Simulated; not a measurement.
# Fe2C2O6, PBE +U: a self-consistent calculation at fixed positions

Program: an electronic-structure code (development build), plane waves with its own PAW datasets. The cell is strained, with displaced atoms. It was generated, and needn't be a real material.

## Input

Lengths are in Å, energies in eV and positions fractional. Keys for the starting density, mixing and convergence are left out.

```yaml
crystal:
  lattice:
    - [4.443305, 0.055414, 0.023067]
    - [-2.173663, 3.671373, 0.001225]
    - [-2.183285, 1.219607, 4.072604]
  atoms:
    - { symbol: Fe, position: [0.94506, 0.953941, 0.978815], spin: 4.0 }
    - { symbol: Fe, position: [0.482861, 0.510514, 0.499521], spin: 4.0 }
    - { symbol: C, position: [0.254872, 0.723021, 0.78488] }
    - { symbol: C, position: [0.722079, 0.236962, 0.236461] }
    - { symbol: O, position: [0.501891, 0.715072, 0.725364] }
    - { symbol: O, position: [0.244684, 0.037646, 0.75773] }
    - { symbol: O, position: [0.951484, 0.447508, 0.77361] }
    - { symbol: O, position: [0.45711, 0.246293, 0.250594] }
    - { symbol: O, position: [0.766825, 0.964832, 0.244819] }
    - { symbol: O, position: [0.00892, 0.525912, 0.225248] }
kpoints:
  mp_grid: { grid: [5, 5, 5], shift: [0.0, 0.0, 0.5] }
magnetization:
  spin_polarized: true
scf:
  occupations: { method: fermi_dirac, width: 0.0635 }
hamiltonian:
  pseudopotentials: { kind: paw }
  xc: pbe
  hubbard:
    projectors: all-electron-ortho-atomic
    sites: [{ species: Fe, l: d, u: 6.29, j: 0.43 }]
basis:
  ecutwfc: 420
```

## Result

- Free energy: -12852.8540 eV per cell, -1285.2854 eV per atom (its zero depends on the PAW datasets)
- Energy extrapolated to zero smearing: -12852.8540 eV per cell
- Valence electrons: 76
- k-points at the start of the run: 63
- Spin: collinear
- Total spin moment of the cell: about 0.0 μB

Electrons near each atom are the smooth valence density's integral over a sphere (radii in Å: Fe 1.40, C 1.06, O 0.95). The spheres may overlap, only waves up to 11 Å⁻¹ are summed, and the values aren't ionic charges. The spin moments are the program's own, from other spheres that don't overlap.

| Atom | Electrons | Spin moment, μB |
|---|---|---|
| Fe 1 | 17.85 | -0.01 |
| Fe 2 | 17.86 | 0.01 |
| C 3 | 6.06 | 0.01 |
| C 4 | 6.53 | 0.00 |
| O 5 | 6.32 | 0.00 |
| O 6 | 6.10 | -0.01 |
| O 7 | 6.14 | 0.00 |
| O 8 | 6.16 | 0.00 |
| O 9 | 6.21 | 0.00 |
| O 10 | 6.24 | 0.00 |

Long-wave Fourier components of the smooth valence density, as its integral over the cell times exp(-iG·r), in electrons:

| h k l | d, Å | Re | Im |
|---|---|---|---|
| 0 0 1 | 4.080 | 1.85 | 1.56 |
| 1 0 0 | 3.687 | -0.50 | 2.82 |
| 1 -1 -1 | 3.594 | -0.65 | -3.56 |
| 0 1 0 | 3.534 | -1.57 | 3.36 |
| 1 0 -1 | 3.241 | 14.9 | 3.88 |
| 1 -1 0 | 3.215 | 14.9 | 2.49 |
| 0 1 1 | 3.175 | 12.7 | 2.12 |
| 1 0 1 | 2.411 | 28.6 | 5.26 |
| 1 -1 -2 | 2.368 | 23.8 | 0.45 |
| 0 1 -1 | 2.350 | 25.3 | 1.48 |
| 2 -1 -1 | 2.221 | 9.84 | 4.76 |
| 1 1 0 | 2.179 | 11.6 | 5.04 |
| 1 -2 -1 | 2.133 | 10.3 | -0.76 |
| 1 -1 1 | 2.058 | -2.22 | -0.58 |

This state isn't known to be the ground state.
